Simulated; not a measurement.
# Pd4Sn4, r2SCAN: a self-consistent calculation at fixed positions

Program: an electronic-structure code (development build), plane waves with its own PAW datasets. The cell matches entry 9008938 of the Crystallography Open Database, at 0.967 times its volume per atom.

## Input

Lengths are in Å, energies in eV and positions fractional. Keys for the starting density, mixing and convergence are left out.

```yaml
crystal:
  lattice:
    - [6.24968138, 0.0, 0.0]
    - [0.0, 6.06179539, 0.0]
    - [0.0, 0.0, 3.82694097]
  atoms:
    - { symbol: Pd, position: [0.182, 0.007, 0.25] }
    - { symbol: Pd, position: [0.818, 0.993, 0.75] }
    - { symbol: Pd, position: [0.682, 0.493, 0.75] }
    - { symbol: Pd, position: [0.318, 0.507, 0.25] }
    - { symbol: Sn, position: [0.59, 0.182, 0.25] }
    - { symbol: Sn, position: [0.41, 0.818, 0.75] }
    - { symbol: Sn, position: [0.09, 0.318, 0.75] }
    - { symbol: Sn, position: [0.91, 0.682, 0.25] }
kpoints:
  mp_grid: { grid: [3, 3, 5], shift: [0.0, 0.0, 0.0] }
magnetization:
  spin_polarized: true
scf:
  occupations: { method: fermi_dirac, width: 0.0833 }
hamiltonian:
  pseudopotentials: { kind: paw }
  xc: r2scan
basis:
  ecutwfc: 500
```

## Result

- Free energy: -52101.2660 eV per cell, -6512.6583 eV per atom (its zero depends on the PAW datasets)
- Energy extrapolated to zero smearing: -52101.2473 eV per cell
- Valence electrons: 128
- k-points at the start of the run: 12
- Spin: collinear, with every site's spin moment under 0.01 μB

Electrons near each atom are the smooth valence density's integral over a sphere (radii in Å: Pd 1.40, Sn 1.40). The spheres may overlap, only waves up to 11 Å⁻¹ are summed, and the values aren't ionic charges.

| Atom | Electrons |
|---|---|
| Pd 1 | 17.54 |
| Pd 2 | 17.54 |
| Pd 3 | 17.54 |
| Pd 4 | 17.54 |
| Sn 5 | 12.43 |
| Sn 6 | 12.43 |
| Sn 7 | 12.43 |
| Sn 8 | 12.43 |

Long-wave Fourier components of the smooth valence density, as its integral over the cell times exp(-iG·r), in electrons:

| h k l | d, Å | Re | Im |
|---|---|---|---|
| 1 1 0 | 4.351 | 9.38 | 0.00 |
| 1 -1 0 | 4.351 | 9.38 | 0.00 |
| 1 0 1 | 3.264 | -26.6 | 0.00 |
| 1 0 -1 | 3.264 | 26.6 | 0.00 |
| 2 0 0 | 3.125 | -17.4 | 0.00 |
| 0 2 0 | 3.031 | 25.4 | 0.00 |
| 1 1 1 | 2.874 | 23.3 | 0.00 |
| 1 1 -1 | 2.874 | -23.3 | 0.00 |
| 1 -1 1 | 2.874 | -23.3 | 0.00 |
| 1 -1 -1 | 2.874 | 23.3 | 0.00 |
| 2 1 0 | 2.777 | -26.4 | 0.00 |
| 2 -1 0 | 2.777 | 26.4 | 0.00 |
| 1 2 0 | 2.727 | 8.69 | 0.00 |
| 1 -2 0 | 2.727 | -8.69 | 0.00 |

This state isn't known to be the ground state.
